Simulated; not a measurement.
# K2O4Pr2, PBE: a self-consistent calculation at fixed positions

Program: an electronic-structure code (development build), plane waves with its own PAW datasets. The cell is a slab in vacuum. It was generated, and needn't be a real material.

## Input

Lengths are in Å, energies in eV and positions fractional. Keys for the starting density, mixing and convergence are left out.

```yaml
crystal:
  lattice:
    - [3.467606, 0.0, 0.0]
    - [-2.270416, 6.337034, 0.0]
    - [0.0, 0.0, 22.34898627]
  atoms:
    - { symbol: K, position: [0.205884, 0.968076, 0.40963231] }
    - { symbol: K, position: [0.776283, 0.89395, 0.54785493] }
    - { symbol: O, position: [0.568782, 0.64968, 0.44308727] }
    - { symbol: O, position: [0.137195, 0.576018, 0.58044505] }
    - { symbol: O, position: [0.855186, 0.310835, 0.38033045] }
    - { symbol: O, position: [0.440058, 0.232814, 0.51785617] }
    - { symbol: Pr, position: [0.986069, 0.432339, 0.48013931], spin: 2.0 }
    - { symbol: Pr, position: [0.565603, 0.369367, 0.61966955], spin: 2.0 }
kpoints:
  mp_grid: { grid: [6, 3, 1], shift: [0.5, 0.5, 0.0] }
magnetization:
  spin_polarized: true
scf:
  occupations: { method: methfessel_paxton, width: 0.2646 }
hamiltonian:
  pseudopotentials: { kind: paw }
  xc: pbe
efield:
  axis: 3
  dipole_correction: true
basis:
  ecutwfc: 420
```

## Result

- Free energy: -19218.9906 eV per cell, -2402.3738 eV per atom (its zero depends on the PAW datasets)
- Energy extrapolated to zero smearing: -19219.0016 eV per cell
- Valence electrons: 68
- k-points at the start of the run: 9
- Spin: collinear
- Total spin moment of the cell: about 3.6 μB

Electrons near each atom are the smooth valence density's integral over a sphere (radii in Å: K 1.40, O 0.95, Pr 1.40). The spheres may overlap, only waves up to 11 Å⁻¹ are summed, and the values aren't ionic charges. The spin moments are the program's own, from other spheres that don't overlap.

| Atom | Electrons | Spin moment, μB |
|---|---|---|
| K 1 | 7.86 | 0.00 |
| K 2 | 7.89 | 0.01 |
| O 3 | 5.56 | -0.10 |
| O 4 | 5.65 | -0.05 |
| O 5 | 5.36 | -0.65 |
| O 6 | 5.68 | -0.05 |
| Pr 7 | 10.66 | 1.32 |
| Pr 8 | 10.60 | 2.16 |

Long-wave Fourier components of the smooth valence density, as the integral over the cell of the density times exp(-iG·r), in electrons:

| h k l | d, Å | Re | Im |
|---|---|---|---|
| 0 0 1 | 22.349 | -59.0 | 2.27 |
| 0 0 2 | 11.175 | 36.8 | -2.57 |
| 0 0 3 | 7.450 | -12.0 | 0.94 |
| 0 1 0 | 6.337 | -13.3 | -9.49 |
| 0 1 1 | 6.097 | 12.4 | 1.51 |
| 0 1 -1 | 6.097 | 9.87 | 12.2 |
| 0 0 4 | 5.587 | -5.45 | 0.93 |
| 0 1 2 | 5.512 | -7.79 | 6.33 |
| 0 1 -2 | 5.512 | -4.45 | -8.31 |
| 0 1 3 | 4.827 | 2.33 | -8.12 |
| 0 1 -3 | 4.827 | 0.10 | 0.93 |
| 0 0 5 | 4.470 | 11.5 | -1.48 |
| 0 1 4 | 4.191 | 0.66 | 1.42 |
| 0 1 -4 | 4.191 | 1.26 | 5.16 |

This state isn't known to be the ground state. An open f shell has many self-consistent states, and a run often ends in a higher one.
